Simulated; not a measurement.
# Ag2K2F8Cu, PBE +U: a self-consistent calculation at fixed positions

Program: an electronic-structure code (development build), plane waves with its own PAW datasets. The cell is a crystal's, with a point defect. It was generated, and needn't be a real material.

## Input

Lengths are in Å, energies in eV and positions fractional. Keys for the starting density, mixing and convergence are left out.

```yaml
crystal:
  lattice:
    - [-0.007998, 6.139785, 0.140999]
    - [6.04819, -0.007998, 0.104888]
    - [2.920985, 2.932661, -5.464974]
  atoms:
    - { symbol: Ag, position: [0.51316, 0.974371, 0.030699] }
    - { symbol: Ag, position: [0.987723, 0.471778, 0.020047] }
    - { symbol: K, position: [0.243455, 0.204696, 0.512277] }
    - { symbol: K, position: [0.74879, 0.770792, 0.487364] }
    - { symbol: F, position: [0.768979, 0.244177, 0.778354] }
    - { symbol: F, position: [0.244224, 0.445023, 0.773745] }
    - { symbol: F, position: [0.507168, 0.016815, 0.70641] }
    - { symbol: F, position: [0.970684, 0.756047, 0.772095] }
    - { symbol: F, position: [0.714805, 0.54098, 0.242184] }
    - { symbol: F, position: [0.218405, 0.716611, 0.240079] }
    - { symbol: F, position: [0.015091, 0.194154, 0.262533] }
    - { symbol: F, position: [0.52998, 0.020521, 0.259672] }
    - { symbol: Cu, position: [0.606143, 0.445957, 0.99419] }
kpoints:
  mp_grid: { grid: [4, 4, 3], shift: [0.5, 0.0, 0.5] }
magnetization:
  spin_polarized: false
scf:
  occupations: { method: fermi_dirac }
  lower_state_search: "off"
hamiltonian:
  pseudopotentials: { kind: paw }
  xc: pbe
  hubbard:
    projectors: all-electron-ortho-atomic
    sites: [{ species: Cu, l: d, u_eff: 2.27 }]
basis:
  ecutwfc: 420
```

## Result

- Free energy: -31343.9588 eV per cell, -2411.0738 eV per atom (its zero depends on the PAW datasets)
- Energy extrapolated to zero smearing: -31343.8530 eV per cell
- Valence electrons: 131
- k-points at the start of the run: 24
- Spin: not polarised

Electrons near each atom are the smooth valence density's integral over a sphere (radii in Å: Ag 1.40, K 1.40, F 0.96, Cu 1.40). The spheres may overlap, only waves up to 11 Å⁻¹ are summed, and the values aren't ionic charges.

| Atom | Electrons |
|---|---|
| Ag 1 | 18.91 |
| Ag 2 | 18.96 |
| K 3 | 7.87 |
| K 4 | 7.87 |
| F 5 | 6.71 |
| F 6 | 6.71 |
| F 7 | 6.64 |
| F 8 | 6.70 |
| F 9 | 6.68 |
| F 10 | 6.67 |
| F 11 | 6.72 |
| F 12 | 6.82 |
| Cu 13 | 18.15 |

Eigenvalues of the Hubbard occupation matrices (for one spin):

- Cu 13 3d: 0.99 1.00 1.00 1.00 1.00

Long-wave Fourier components of the smooth valence density, as its integral over the cell times exp(-iG·r), in electrons:

| h k l | d, Å | Re | Im |
|---|---|---|---|
| 0 0 1 | 5.581 | 36.2 | -4.96 |
| 1 0 0 | 5.486 | -12.4 | 15.3 |
| 0 1 0 | 5.396 | -11.2 | -7.60 |
| 1 0 1 | 5.273 | -10.4 | 14.9 |
| 0 1 1 | 5.239 | -17.3 | -7.45 |
| 1 -1 0 | 4.314 | -24.4 | -8.44 |
| 1 1 1 | 4.298 | -18.7 | -6.40 |
| 1 1 0 | 3.504 | -25.3 | -6.39 |
| 1 -1 -1 | 3.426 | -29.7 | -10.9 |
| 1 -1 1 | 3.400 | -26.5 | -5.65 |
| 1 1 2 | 3.314 | -23.0 | -1.65 |
| 1 0 -1 | 3.249 | -9.61 | 10.2 |
| 0 1 -1 | 3.220 | -24.0 | -3.27 |
| 0 1 2 | 3.120 | -11.9 | -9.29 |

This state isn't known to be the ground state.
